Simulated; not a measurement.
# SrAs4Rh6, PBE: a self-consistent calculation at fixed positions

Program: an electronic-structure code (development build), plane waves with its own PAW datasets. The cell is disordered. It was generated, and needn't be a real material.

## Input

Lengths are in Å, energies in eV and positions fractional. Keys for the starting density, mixing and convergence are left out.

```yaml
crystal:
  lattice:
    - [6.446367, -0.594141, -0.113738]
    - [-0.109405, 4.91475, 0.651455]
    - [-0.04293, -0.784552, 5.897011]
  atoms:
    - { symbol: Sr, position: [0.530504, 0.866948, 0.275096] }
    - { symbol: As, position: [0.585294, 0.702404, 0.718643] }
    - { symbol: As, position: [0.406694, 0.312389, 0.509186] }
    - { symbol: As, position: [0.860404, 0.849802, 0.974496] }
    - { symbol: Rh, position: [0.214813, 0.695526, 0.619285] }
    - { symbol: Rh, position: [0.858594, 0.401208, 0.78446] }
    - { symbol: Rh, position: [0.13393, 0.10119, 0.220169] }
    - { symbol: As, position: [0.192041, 0.152534, 0.809166] }
    - { symbol: Rh, position: [0.509141, 0.360781, 0.013924] }
    - { symbol: Rh, position: [0.898198, 0.960872, 0.56284] }
    - { symbol: Rh, position: [0.162714, 0.592468, 0.050856] }
kpoints:
  mp_grid: { grid: [3, 4, 3], shift: [0.0, 0.5, 0.5] }
magnetization:
  spin_polarized: false
scf:
  occupations: { method: fermi_dirac }
  lower_state_search: "off"
hamiltonian:
  pseudopotentials: { kind: paw }
  xc: pbe
basis:
  ecutwfc: 420
```

## Result

- Free energy: -61383.0100 eV per cell, -5580.2736 eV per atom (its zero depends on the PAW datasets)
- Energy extrapolated to zero smearing: -61382.8157 eV per cell
- Valence electrons: 172
- k-points at the start of the run: 18
- Spin: not polarised

Electrons near each atom are the smooth valence density's integral over a sphere (radii in Å: Sr 1.40, As 1.40, Rh 1.40). The spheres may overlap, only waves up to 11 Å⁻¹ are summed, and the values aren't ionic charges.

| Atom | Electrons |
|---|---|
| Sr 1 | 8.40 |
| As 2 | 14.61 |
| As 3 | 14.34 |
| As 4 | 14.48 |
| Rh 5 | 16.41 |
| Rh 6 | 16.41 |
| Rh 7 | 16.38 |
| As 8 | 14.54 |
| Rh 9 | 16.38 |
| Rh 10 | 16.48 |
| Rh 11 | 16.36 |

Long-wave Fourier components of the smooth valence density, as its integral over the cell times exp(-iG·r), in electrons:

| h k l | d, Å | Re | Im |
|---|---|---|---|
| 1 0 0 | 6.431 | 10.6 | -18.7 |
| 0 0 1 | 5.949 | 11.2 | 30.3 |
| 0 1 0 | 4.926 | -1.20 | 2.67 |
| 1 0 -1 | 4.395 | 20.2 | -2.72 |
| 1 0 1 | 4.340 | -6.28 | 8.21 |
| 1 -1 0 | 4.148 | 33.8 | -1.43 |
| 0 1 -1 | 3.797 | -6.51 | 10.3 |
| 0 1 1 | 3.791 | -19.8 | -18.5 |
| 1 1 0 | 3.710 | 9.08 | 11.2 |
| 1 -1 -1 | 3.413 | 0.47 | -7.85 |
| 1 -1 1 | 3.392 | -1.43 | -9.58 |
| 2 0 0 | 3.216 | -0.44 | -3.43 |
| 1 1 -1 | 3.160 | -16.3 | -1.28 |
| 1 1 1 | 3.136 | 2.53 | 3.26 |

This state isn't known to be the ground state.
